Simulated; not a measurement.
# Zr6Au3, PBE: a self-consistent calculation at fixed positions

Program: an electronic-structure code (development build), plane waves with its own PAW datasets. The cell is a slab in vacuum. It was generated, and needn't be a real material.

## Input

Lengths are in Å, energies in eV and positions fractional. Keys for the starting density, mixing and convergence are left out.

```yaml
crystal:
  lattice:
    - [6.257525, 0.0, 0.0]
    - [0.8664, 3.20609, 0.0]
    - [0.0, 0.0, 25.50843407]
  atoms:
    - { symbol: Zr, position: [0.403815, 0.359335, 0.414559] }
    - { symbol: Zr, position: [0.585338, 0.220224, 0.53945789] }
    - { symbol: Zr, position: [0.76758, 0.21815, 0.66677688] }
    - { symbol: Zr, position: [0.701438, 0.608903, 0.33322312] }
    - { symbol: Zr, position: [0.869671, 0.460236, 0.46643267] }
    - { symbol: Zr, position: [0.970241, 0.551428, 0.589516] }
    - { symbol: Au, position: [0.073151, 0.960074, 0.38147301] }
    - { symbol: Au, position: [0.245594, 0.736984, 0.4916003] }
    - { symbol: Au, position: [0.33605, 0.76237, 0.62817723] }
kpoints:
  mp_grid: { grid: [3, 6, 1], shift: [0.0, 0.5, 0.0] }
magnetization:
  spin_polarized: false
scf:
  occupations: { method: fermi_dirac }
  lower_state_search: "off"
hamiltonian:
  pseudopotentials: { kind: paw }
  xc: pbe
efield:
  axis: 3
  dipole_correction: true
  amplitude: -0.184
basis:
  ecutwfc: 420
```

## Result

- Free energy: -64547.9797 eV per cell, -7171.9977 eV per atom (its zero depends on the PAW datasets)
- Energy extrapolated to zero smearing: -64547.8172 eV per cell
- Valence electrons: 129
- k-points at the start of the run: 9
- Spin: not polarised

Electrons near each atom are the smooth valence density's integral over a sphere (radii in Å: Zr 1.40, Au 1.40). The spheres may overlap, only waves up to 11 Å⁻¹ are summed, and the values aren't ionic charges.

| Atom | Electrons |
|---|---|
| Zr 1 | 10.22 |
| Zr 2 | 10.06 |
| Zr 3 | 9.99 |
| Zr 4 | 9.85 |
| Zr 5 | 10.03 |
| Zr 6 | 10.11 |
| Au 7 | 17.95 |
| Au 8 | 18.14 |
| Au 9 | 17.78 |

Long-wave Fourier components of the smooth valence density, as its integral over the cell times exp(-iG·r), in electrons:

| h k l | d, Å | Re | Im |
|---|---|---|---|
| 0 0 1 | 25.508 | -101 | 0.55 |
| 0 0 2 | 12.754 | 38.6 | 0.85 |
| 0 0 3 | 8.503 | 13.4 | -4.17 |
| 0 0 4 | 6.377 | -26.9 | 7.36 |
| 1 0 0 | 6.041 | 4.85 | -11.1 |
| 1 0 1 | 5.878 | -3.65 | 6.65 |
| 1 0 -1 | 5.878 | -4.65 | 20.9 |
| 1 0 2 | 5.459 | 2.94 | -5.39 |
| 1 0 -2 | 5.459 | 0.73 | -27.1 |
| 0 0 5 | 5.102 | 8.41 | -8.12 |
| 1 0 3 | 4.925 | -3.01 | 0.58 |
| 1 0 -3 | 4.925 | 7.04 | 18.7 |
| 1 0 4 | 4.386 | 3.27 | 7.02 |
| 1 0 -4 | 4.386 | -15.1 | 1.78 |

This state isn't known to be the ground state.
